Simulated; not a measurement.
# Cu2ZnSnS4, PBE: a self-consistent calculation at fixed positions

Program: an electronic-structure code (development build), plane waves with its own PAW datasets. The cell is strained, with displaced atoms. It was generated, and needn't be a real material.

## Input

Lengths are in Å, energies in eV and positions fractional. Keys for the starting density, mixing and convergence are left out.

```yaml
crystal:
  lattice:
    - [0.005664, 5.470951, 0.004192]
    - [5.53963, 0.005664, -0.002905]
    - [2.775548, 2.734123, -5.427433]
  atoms:
    - { symbol: Cu, position: [0.987843, 0.000575, 0.003338], spin: 1, spin_axis: [0.5632, -0.76125, -0.32141] }
    - { symbol: Cu, position: [0.767937, 0.266889, 0.458278], spin: 1, spin_axis: [-0.7863, -0.31605, 0.5309] }
    - { symbol: Zn, position: [0.242124, 0.766751, 0.504979] }
    - { symbol: Sn, position: [0.498493, 0.493628, 0.007575] }
    - { symbol: S, position: [0.391475, 0.885226, 0.724162] }
    - { symbol: S, position: [0.147156, 0.093037, 0.270945] }
    - { symbol: S, position: [0.880733, 0.339383, 0.75563] }
    - { symbol: S, position: [0.618265, 0.63831, 0.273377] }
kpoints:
  mp_grid: { grid: [4, 4, 4], shift: [0.0, 0.0, 0.0] }
magnetization:
  noncollinear: true
  spin_orbit: false
scf:
  occupations: { method: fermi_dirac }
hamiltonian:
  pseudopotentials: { kind: paw }
  xc: pbe
basis:
  ecutwfc: 420
```

## Result

- Free energy: -26204.7502 eV per cell, -3275.5938 eV per atom (its zero depends on the PAW datasets)
- Energy extrapolated to zero smearing: -26204.7442 eV per cell
- Valence electrons: 88
- k-points at the start of the run: 36
- Spin: spinor wavefunctions, with every site's spin moment under 0.01 μB

Electrons near each atom are the smooth valence density's integral over a sphere (radii in Å: Cu 1.40, Zn 1.40, Sn 1.40, S 1.32). The spheres may overlap, only waves up to 11 Å⁻¹ are summed, and the values aren't ionic charges.

| Atom | Electrons |
|---|---|
| Cu 1 | 18.62 |
| Cu 2 | 18.58 |
| Zn 3 | 11.72 |
| Sn 4 | 12.30 |
| S 5 | 5.41 |
| S 6 | 5.59 |
| S 7 | 5.40 |
| S 8 | 5.43 |

Long-wave Fourier components of the smooth valence density, as its integral over the cell times exp(-iG·r), in electrons:

| h k l | d, Å | Re | Im |
|---|---|---|---|
| 0 0 1 | 5.428 | -0.41 | -5.01 |
| 0 1 1 | 4.936 | 3.16 | 5.64 |
| 0 1 0 | 4.932 | 7.17 | -7.15 |
| 1 0 0 | 4.889 | 7.65 | 7.58 |
| 1 0 1 | 4.883 | 8.42 | -4.21 |
| 1 1 1 | 3.897 | 0.26 | 2.47 |
| 1 -1 0 | 3.889 | 0.13 | -0.05 |
| 1 1 0 | 3.166 | 46.6 | -13.6 |
| 1 1 2 | 3.165 | 46.9 | 14.8 |
| 1 -1 -1 | 3.164 | 47.1 | 10.5 |
| 1 -1 1 | 3.158 | 44.4 | -5.94 |
| 0 1 2 | 3.031 | 13.4 | -5.87 |
| 0 1 -1 | 3.028 | 9.77 | 4.29 |
| 1 0 -1 | 3.020 | 1.41 | -4.13 |

This state isn't known to be the ground state.
